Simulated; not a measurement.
# Ru4Al2Nb2, a composed functional: a self-consistent calculation at fixed positions

Program: an electronic-structure code (development build), plane waves with its own PAW datasets. The cell is a slab in vacuum. It was generated, and needn't be a real material.

## Input

Lengths are in Å, energies in eV and positions fractional. Keys for the starting density, mixing and convergence are left out.

```yaml
crystal:
  lattice:
    - [4.441649, 0.0, 0.0]
    - [2.200904, -3.799127, 0.0]
    - [0.0, 0.0, 15.562576]
  atoms:
    - { symbol: Ru, position: [0.311233, 0.252576, 0.030404] }
    - { symbol: Ru, position: [0.581344, 0.633153, 0.25285] }
    - { symbol: Ru, position: [0.933834, 0.948339, 0.144946] }
    - { symbol: Ru, position: [0.278585, 0.309078, 0.374226] }
    - { symbol: Al, position: [0.272154, 0.313967, 0.196943] }
    - { symbol: Al, position: [0.589609, 0.649919, 0.427735] }
    - { symbol: Nb, position: [0.627964, 0.622354, 0.084021] }
    - { symbol: Nb, position: [0.968544, 0.952019, 0.308723] }
kpoints:
  mp_grid: { grid: [5, 5, 1], shift: [0.5, 0.0, 0.0] }
magnetization:
  spin_polarized: false
scf:
  occupations: { method: cold, width: 0.0583 }
  lower_state_search: "off"
hamiltonian:
  pseudopotentials: { kind: paw }
  xc:
    exchange: { pbe: { weight: 1.0, kappa: 1.241, mu: 0.1877 } }
    correlation: lda
basis:
  ecutwfc: 420
```

## Result

- Free energy: -33890.7124 eV per cell, -4236.3391 eV per atom (its zero depends on the PAW datasets)
- Energy extrapolated to zero smearing: -33890.7152 eV per cell
- Valence electrons: 96
- k-points at the start of the run: 13
- Spin: not polarised

Electrons near each atom are the smooth valence density's integral over a sphere (radii in Å: Ru 1.40, Al 1.40, Nb 1.40). The spheres may overlap, only waves up to 11 Å⁻¹ are summed, and the values aren't ionic charges.

| Atom | Electrons |
|---|---|
| Ru 1 | 15.09 |
| Ru 2 | 15.40 |
| Ru 3 | 15.35 |
| Ru 4 | 15.17 |
| Al 5 | 2.47 |
| Al 6 | 1.99 |
| Nb 7 | 11.44 |
| Nb 8 | 11.48 |

Long-wave Fourier components of the smooth valence density, as its integral over the cell times exp(-iG·r), in electrons:

| h k l | d, Å | Re | Im |
|---|---|---|---|
| 0 0 1 | 15.563 | 18.4 | -64.2 |
| 0 0 2 | 7.781 | -8.19 | -6.44 |
| 0 0 3 | 5.188 | 16.4 | -15.0 |
| 0 0 4 | 3.891 | -5.62 | -17.4 |
| 1 0 0 | 3.843 | -4.50 | -4.65 |
| 1 1 0 | 3.826 | -2.83 | 2.33 |
| 0 1 0 | 3.799 | -0.11 | -1.83 |
| 1 0 1 | 3.731 | -0.44 | 3.95 |
| 1 0 -1 | 3.731 | -6.34 | 4.26 |
| 1 1 1 | 3.715 | -1.65 | -8.75 |
| 1 1 -1 | 3.715 | -0.99 | 3.70 |
| 0 1 1 | 3.691 | 8.18 | -0.09 |
| 0 1 -1 | 3.691 | -4.30 | 3.16 |
| 1 0 2 | 3.446 | 8.64 | -14.1 |

This state isn't known to be the ground state.
